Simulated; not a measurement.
# Te4Li8, PBE: a self-consistent calculation at fixed positions

Program: an electronic-structure code (development build), plane waves with its own PAW datasets. The cell is a crystal's, with a point defect. It was generated, and needn't be a real material.

## Input

Lengths are in Å, energies in eV and positions fractional. Keys for the starting density, mixing and convergence are left out.

```yaml
crystal:
  lattice:
    - [-3.173991, 3.296308, 6.282139]
    - [3.560215, -3.227658, 6.440926]
    - [3.308924, 3.203804, 0.113719]
  atoms:
    - { symbol: Te, position: [0.012227, 0.993399, 0.98277] }
    - { symbol: Li, position: [0.994563, 0.502819, 0.495713] }
    - { symbol: Te, position: [0.507398, 0.988675, 0.493433] }
    - { symbol: Te, position: [0.504066, 0.494287, 0.001562] }
    - { symbol: Li, position: [0.136253, 0.121824, 0.512773] }
    - { symbol: Li, position: [0.135282, 0.614751, 0.003771] }
    - { symbol: Li, position: [0.626955, 0.132532, 0.996251] }
    - { symbol: Li, position: [0.627304, 0.619393, 0.500448] }
    - { symbol: Te, position: [0.379944, 0.368692, 0.525537] }
    - { symbol: Li, position: [0.375478, 0.873282, 0.006755] }
    - { symbol: Li, position: [0.874089, 0.366593, 0.999337] }
    - { symbol: Li, position: [0.879567, 0.87774, 0.484054] }
kpoints:
  mp_grid: { grid: [3, 3, 4], shift: [0.5, 0.0, 0.0] }
magnetization:
  spin_polarized: false
scf:
  occupations: { method: fermi_dirac }
  lower_state_search: "off"
hamiltonian:
  pseudopotentials: { kind: paw }
  xc: pbe
basis:
  ecutwfc: 420
```

## Result

- Free energy: -29562.4062 eV per cell, -2463.5339 eV per atom (its zero depends on the PAW datasets)
- Energy extrapolated to zero smearing: -29562.3377 eV per cell
- Valence electrons: 88
- k-points at the start of the run: 19
- Spin: not polarised

Electrons near each atom are the smooth valence density's integral over a sphere (radii in Å: Te 1.40, Li 1.40). The spheres may overlap, only waves up to 11 Å⁻¹ are summed, and the values aren't ionic charges.

| Atom | Electrons |
|---|---|
| Te 1 | 14.23 |
| Li 2 | 2.59 |
| Te 3 | 14.25 |
| Te 4 | 14.27 |
| Li 5 | 2.63 |
| Li 6 | 2.55 |
| Li 7 | 2.63 |
| Li 8 | 2.66 |
| Te 9 | 14.18 |
| Li 10 | 2.66 |
| Li 11 | 2.57 |
| Li 12 | 2.60 |

Long-wave Fourier components of the smooth valence density, as its integral over the cell times exp(-iG·r), in electrons:

| h k l | d, Å | Re | Im |
|---|---|---|---|
| 0 1 0 | 7.663 | 3.76 | -7.94 |
| 1 0 0 | 7.422 | -20.6 | -8.19 |
| 1 1 0 | 6.353 | 11.6 | 10.6 |
| 1 -1 0 | 4.684 | 20.5 | -1.75 |
| 0 0 1 | 4.599 | 0.17 | 2.53 |
| 0 1 1 | 4.042 | -1.59 | 5.58 |
| 1 0 1 | 3.917 | 17.6 | 5.52 |
| 1 2 0 | 3.909 | -2.10 | -7.92 |
| 1 0 -1 | 3.902 | 14.5 | 4.70 |
| 0 1 -1 | 3.852 | -4.98 | 6.08 |
| 0 2 0 | 3.832 | 35.2 | 12.5 |
| 1 1 1 | 3.816 | 34.7 | -7.36 |
| 2 1 0 | 3.812 | 15.5 | -7.70 |
| 2 0 0 | 3.711 | 35.0 | 5.80 |

This state isn't known to be the ground state.
